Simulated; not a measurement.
# Ga4Na, HSE06: a self-consistent calculation at fixed positions

Program: an electronic-structure code (development build), plane waves with its own PAW datasets. The cell matches entry 7221112 of the Crystallography Open Database, at 1.006 times its volume per atom.

## Input

Lengths are in Å, energies in eV and positions fractional. Keys for the starting density, mixing and convergence are left out.

```yaml
crystal:
  lattice:
    - [0.0, 4.238684, 0.0]
    - [4.238684, 0.0, 0.0]
    - [2.119342, 2.119342, -5.64757]
  atoms:
    - { symbol: Ga, position: [0.75, 0.25, 0.5] }
    - { symbol: Ga, position: [0.25, 0.75, 0.5] }
    - { symbol: Na, position: [0.0, 0.0, 0.0] }
    - { symbol: Ga, position: [0.3888, 0.3888, 0.2224] }
    - { symbol: Ga, position: [0.6112, 0.6112, 0.7776] }
kpoints:
  mp_grid: { grid: [3, 3, 2], shift: [0, 0, 0] }
magnetization:
  spin_polarized: false
scf:
  occupations: { method: fermi_dirac }
hamiltonian:
  pseudopotentials: { kind: paw }
  xc: hse06
basis:
  ecutwfc: 420
```

## Result

The hybrid ran on the mesh above. Its free energy and density were then corrected to a 5×5×3 mesh, by adding the change that a PBE run showed between the two meshes.

- Free energy: -16621.1689 eV per cell, -3324.2338 eV per atom (its zero depends on the PAW datasets)
- Valence electrons: 61
- k-points at the start of the run: 8
- Spin: not polarised

Electrons near each atom are the smooth valence density's integral over a sphere (radii in Å: Ga 1.40, Na 1.40). The spheres may overlap, only waves up to 11 Å⁻¹ are summed, and the values aren't ionic charges.

| Atom | Electrons |
|---|---|
| Ga 1 | 11.99 |
| Ga 2 | 11.99 |
| Na 3 | 8.18 |
| Ga 4 | 12.10 |
| Ga 5 | 12.10 |

Long-wave Fourier components of the smooth valence density, as its integral over the cell times exp(-iG·r), in electrons:

| h k l | d, Å | Re | Im |
|---|---|---|---|
| 0 0 1 | 5.648 | -11.0 | 0.00 |
| 0 1 0 | 3.969 | -8.57 | 0.00 |
| 0 1 1 | 3.969 | -8.58 | 0.00 |
| 1 0 0 | 3.969 | -8.57 | 0.00 |
| 1 0 1 | 3.969 | -8.58 | 0.00 |
| 1 1 1 | 2.997 | 6.60 | 0.00 |
| 1 -1 0 | 2.997 | 6.59 | 0.00 |
| 0 0 2 | 2.824 | 7.45 | 0.00 |
| 0 1 2 | 2.815 | 15.3 | 0.00 |
| 0 1 -1 | 2.815 | 15.3 | 0.00 |
| 1 0 2 | 2.815 | 15.3 | 0.00 |
| 1 0 -1 | 2.815 | 15.3 | 0.00 |
| 1 1 0 | 2.647 | 26.0 | 0.00 |
| 1 1 2 | 2.647 | 26.1 | 0.00 |

This state isn't known to be the ground state.
